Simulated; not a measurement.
# Cr4Ni2, HSE06: a self-consistent calculation at fixed positions

Program: an electronic-structure code (development build), plane waves with its own PAW datasets. The cell is a known structure type with other elements put in, at an estimated volume. It was generated, and needn't be a real material.

## Input

Lengths are in Å, energies in eV and positions fractional. Keys for the starting density, mixing and convergence are left out.

```yaml
crystal:
  lattice:
    - [0.0, 3.372914, 3.372914]
    - [3.372914, 0.0, 3.372914]
    - [3.372914, 3.372914, 0.0]
  atoms:
    - { symbol: Cr, position: [0.625, 0.625, 0.625], spin: -3.0 }
    - { symbol: Cr, position: [0.125, 0.625, 0.625], spin: -3.0 }
    - { symbol: Cr, position: [0.625, 0.625, 0.125], spin: -3.0 }
    - { symbol: Cr, position: [0.625, 0.125, 0.625], spin: 3.0 }
    - { symbol: Ni, position: [0.0, 0.0, 0.0], spin: -2.0 }
    - { symbol: Ni, position: [0.25, 0.25, 0.25], spin: -2.0 }
kpoints:
  mp_grid: { grid: [5, 5, 5], shift: [0, 0, 0] }
magnetization:
  spin_polarized: true
scf:
  occupations: { method: fermi_dirac }
hamiltonian:
  pseudopotentials: { kind: paw }
  xc: hse06
basis:
  ecutwfc: 420
```

## Result

- Free energy: -25178.3370 eV per cell, -4196.3895 eV per atom (its zero depends on the PAW datasets)
- Energy extrapolated to zero smearing: -25178.2984 eV per cell
- Valence electrons: 92
- k-points at the start of the run: 19
- Spin: collinear
- Total spin moment of the cell: about 0.0 μB

Electrons near each atom are the smooth valence density's integral over a sphere (radii in Å: Cr 1.40, Ni 1.38). The spheres may overlap, only waves up to 11 Å⁻¹ are summed, and the values aren't ionic charges. The spin moments are the program's own, from other spheres that don't overlap.

| Atom | Electrons | Spin moment, μB |
|---|---|---|
| Cr 1 | 13.88 | 3.03 |
| Cr 2 | 13.88 | -3.03 |
| Cr 3 | 13.88 | -3.03 |
| Cr 4 | 13.88 | 3.03 |
| Ni 5 | 17.54 | 0.94 |
| Ni 6 | 17.54 | -0.94 |

Long-wave Fourier components of the smooth valence density, as its integral over the cell times exp(-iG·r), in electrons:

| h k l | d, Å | Re | Im |
|---|---|---|---|
| 0 1 0 | 3.895 | -0.27 | 0.29 |
| 1 0 0 | 3.895 | -0.29 | 0.27 |
| 1 1 1 | 3.895 | -0.27 | -0.29 |
| 0 0 1 | 3.895 | -0.29 | 0.27 |
| 1 1 2 | 2.385 | 24.0 | -0.01 |
| 1 2 1 | 2.385 | 24.0 | 0.00 |
| 1 -1 0 | 2.385 | 24.0 | -0.01 |
| 2 1 1 | 2.385 | 24.0 | -0.01 |
| 0 1 -1 | 2.385 | 24.0 | 0.01 |
| 1 0 -1 | 2.385 | 24.0 | 0.00 |
| 0 1 2 | 2.034 | 20.1 | 20.2 |
| 0 2 1 | 2.034 | 20.2 | 20.1 |
| 1 0 2 | 2.034 | 20.0 | 20.0 |
| 1 1 -1 | 2.034 | 20.1 | -20.2 |

This state isn't known to be the ground state.
